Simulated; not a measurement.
# SiFe2V, r2SCAN: a self-consistent calculation at fixed positions

Program: an electronic-structure code (development build), plane waves with its own PAW datasets. The cell is a slab in vacuum. It was generated, and needn't be a real material.

## Input

Lengths are in Å, energies in eV and positions fractional. Keys for the starting density, mixing and convergence are left out.

```yaml
crystal:
  lattice:
    - [4.033239, 0.0, 0.0]
    - [2.149049, 3.52843, 0.0]
    - [0.0, 0.0, 12.529587]
  atoms:
    - { symbol: Si, position: [0.772271, 0.795408, 0.225332] }
    - { symbol: Fe, position: [0.440731, 0.475949, 0.160129] }
    - { symbol: Fe, position: [0.805269, 0.774656, 0.032851] }
    - { symbol: V, position: [0.11003, 0.141167, 0.096768] }
kpoints:
  mp_grid: { grid: [5, 5, 1], shift: [0.5, 0.0, 0.0] }
magnetization:
  spin_polarized: false
scf:
  occupations: { method: fermi_dirac }
  lower_state_search: "off"
hamiltonian:
  pseudopotentials: { kind: paw }
  xc: r2scan
basis:
  ecutwfc: 500
```

## Result

- Free energy: -12522.5839 eV per cell, -3130.6460 eV per atom (its zero depends on the PAW datasets)
- Energy extrapolated to zero smearing: -12522.4894 eV per cell
- Valence electrons: 49
- k-points at the start of the run: 13
- Spin: not polarised

Electrons near each atom are the smooth valence density's integral over a sphere (radii in Å: Si 1.40, Fe 1.40, V 1.40). The spheres may overlap, only waves up to 11 Å⁻¹ are summed, and the values aren't ionic charges.

| Atom | Electrons |
|---|---|
| Si 1 | 3.25 |
| Fe 2 | 15.85 |
| Fe 3 | 15.57 |
| V 4 | 12.26 |

Long-wave Fourier components of the smooth valence density, as its integral over the cell times exp(-iG·r), in electrons:

| h k l | d, Å | Re | Im |
|---|---|---|---|
| 0 0 1 | 12.530 | 34.6 | -27.3 |
| 0 0 2 | 6.265 | 8.30 | -31.0 |
| 0 0 3 | 4.176 | -5.92 | -17.5 |
| 1 1 0 | 3.558 | -1.47 | 3.59 |
| 0 1 0 | 3.528 | -4.25 | 4.61 |
| 1 0 0 | 3.445 | -0.15 | 2.60 |
| 1 1 1 | 3.422 | -3.22 | -3.68 |
| 1 1 -1 | 3.422 | -6.85 | 7.15 |
| 0 1 1 | 3.396 | -1.67 | 11.5 |
| 0 1 -1 | 3.396 | 1.70 | -0.92 |
| 1 0 1 | 3.321 | 0.28 | 8.84 |
| 1 0 -1 | 3.321 | 6.86 | -0.26 |
| 0 0 4 | 3.132 | -5.22 | -4.64 |
| 1 1 2 | 3.094 | -12.8 | -5.16 |

This state isn't known to be the ground state.
